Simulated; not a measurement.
# Al2Au4Ir, LDA: a self-consistent calculation at fixed positions

Program: an electronic-structure code (development build), plane waves with its own PAW datasets. The cell is a known structure type with other elements put in, at an estimated volume. It was generated, and needn't be a real material.

## Input

Lengths are in Å, energies in eV and positions fractional. Keys for the starting density, mixing and convergence are left out.

```yaml
crystal:
  lattice:
    - [0.0, 5.202828, 0.0]
    - [5.202828, 0.0, 0.0]
    - [2.601414, 2.601414, -5.247023]
  atoms:
    - { symbol: Al, position: [0.75, 0.25, 0.5] }
    - { symbol: Au, position: [0.375, 0.375, 0.75] }
    - { symbol: Au, position: [0.625, 0.125, 0.25] }
    - { symbol: Au, position: [0.875, 0.875, 0.75] }
    - { symbol: Au, position: [0.125, 0.625, 0.25] }
    - { symbol: Ir, position: [0.0, 0.0, 0.0] }
    - { symbol: Al, position: [0.5, 0.5, 0.0] }
kpoints:
  mp_grid: { grid: [4, 4, 4], shift: [0.0, 0.0, 0.5] }
magnetization:
  spin_polarized: false
scf:
  occupations: { method: fermi_dirac }
  lower_state_search: "off"
hamiltonian:
  pseudopotentials: { kind: paw }
  xc: lda
basis:
  ecutwfc: 420
```

## Result

- Free energy: -64141.2427 eV per cell, -9163.0347 eV per atom (its zero depends on the PAW datasets)
- Energy extrapolated to zero smearing: -64141.1837 eV per cell
- Valence electrons: 99
- k-points at the start of the run: 12
- Spin: not polarised

Electrons near each atom are the smooth valence density's integral over a sphere (radii in Å: Al 1.40, Au 1.40, Ir 1.40). The spheres may overlap, only waves up to 11 Å⁻¹ are summed, and the values aren't ionic charges.

| Atom | Electrons |
|---|---|
| Al 1 | 3.16 |
| Au 2 | 18.30 |
| Au 3 | 18.30 |
| Au 4 | 18.30 |
| Au 5 | 18.30 |
| Ir 6 | 16.87 |
| Al 7 | 3.17 |

Long-wave Fourier components of the smooth valence density, as its integral over the cell times exp(-iG·r), in electrons:

| h k l | d, Å | Re | Im |
|---|---|---|---|
| 0 0 1 | 5.247 | 14.1 | 0.00 |
| 0 1 0 | 4.661 | 11.9 | -1.55 |
| 0 1 1 | 4.661 | 11.9 | 1.55 |
| 1 0 0 | 4.661 | 11.9 | 1.55 |
| 1 0 1 | 4.661 | 11.9 | -1.55 |
| 1 1 1 | 3.679 | 11.8 | 0.00 |
| 1 -1 0 | 3.679 | 11.8 | 0.00 |
| 1 1 0 | 3.012 | 11.0 | 46.8 |
| 1 1 2 | 3.012 | 11.0 | -46.8 |
| 1 -1 1 | 3.012 | 11.0 | 46.8 |
| 1 -1 -1 | 3.012 | 11.0 | -46.8 |
| 0 1 2 | 2.903 | 9.24 | -0.32 |
| 0 1 -1 | 2.903 | 9.24 | 0.32 |
| 1 0 2 | 2.903 | 9.24 | 0.32 |

This state isn't known to be the ground state.
